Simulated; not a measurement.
# Os4Nd2, r2SCAN: a self-consistent calculation at fixed positions

Program: an electronic-structure code (development build), plane waves with its own PAW datasets. The cell is a known structure type with other elements put in, at an estimated volume. It was generated, and needn't be a real material.

## Input

Lengths are in Å, energies in eV and positions fractional. Keys for the starting density, mixing and convergence are left out.

```yaml
crystal:
  lattice:
    - [0.0, 3.792713, 3.792713]
    - [3.792713, 0.0, 3.792713]
    - [3.792713, 3.792713, 0.0]
  atoms:
    - { symbol: Os, position: [0.625, 0.625, 0.625] }
    - { symbol: Os, position: [0.125, 0.625, 0.625] }
    - { symbol: Os, position: [0.625, 0.625, 0.125] }
    - { symbol: Os, position: [0.625, 0.125, 0.625] }
    - { symbol: Nd, position: [0.0, 0.0, 0.0] }
    - { symbol: Nd, position: [0.25, 0.25, 0.25] }
kpoints:
  mp_grid: { grid: [4, 4, 4], shift: [0.0, 0.0, 0.0] }
magnetization:
  spin_polarized: false
scf:
  occupations: { method: fermi_dirac }
  lower_state_search: standard
hamiltonian:
  pseudopotentials: { kind: paw }
  xc: r2scan
basis:
  ecutwfc: 500
```

## Result

- Free energy: -60276.8998 eV per cell, -10046.1500 eV per atom (its zero depends on the PAW datasets)
- Energy extrapolated to zero smearing: -60276.5634 eV per cell
- Valence electrons: 92
- k-points at the start of the run: 36 (the crystal's symmetry wasn't imposed)
- Spin: not polarised

Electrons near each atom are the smooth valence density's integral over a sphere (radii in Å: Os 1.40, Nd 1.40). The spheres may overlap, only waves up to 11 Å⁻¹ are summed, and the values aren't ionic charges.

| Atom | Electrons |
|---|---|
| Os 1 | 15.01 |
| Os 2 | 15.01 |
| Os 3 | 15.01 |
| Os 4 | 15.01 |
| Nd 5 | 11.68 |
| Nd 6 | 11.68 |

Long-wave Fourier components of the smooth valence density, as the integral over the cell of the density times exp(-iG·r), in electrons:

| h k l | d, Å | Re | Im |
|---|---|---|---|
| 0 0 1 | 4.379 | -7.67 | 7.67 |
| 0 1 0 | 4.379 | -7.67 | 7.67 |
| 1 0 0 | 4.379 | -7.67 | 7.67 |
| 1 1 1 | 4.379 | -7.67 | -7.67 |
| 0 1 -1 | 2.682 | 10.9 | 0.00 |
| 1 0 -1 | 2.682 | 10.9 | 0.00 |
| 1 1 2 | 2.682 | 10.9 | 0.00 |
| 1 2 1 | 2.682 | 10.9 | 0.00 |
| 1 -1 0 | 2.682 | 10.9 | 0.00 |
| 2 1 1 | 2.682 | 10.9 | 0.00 |
| 0 1 2 | 2.287 | 13.3 | 13.3 |
| 0 2 1 | 2.287 | 13.3 | 13.3 |
| 1 0 2 | 2.287 | 13.3 | 13.3 |
| 1 1 -1 | 2.287 | 13.3 | -13.3 |

This state isn't known to be the ground state. Spin polarisation was switched off, and a magnetic state may lie much lower.
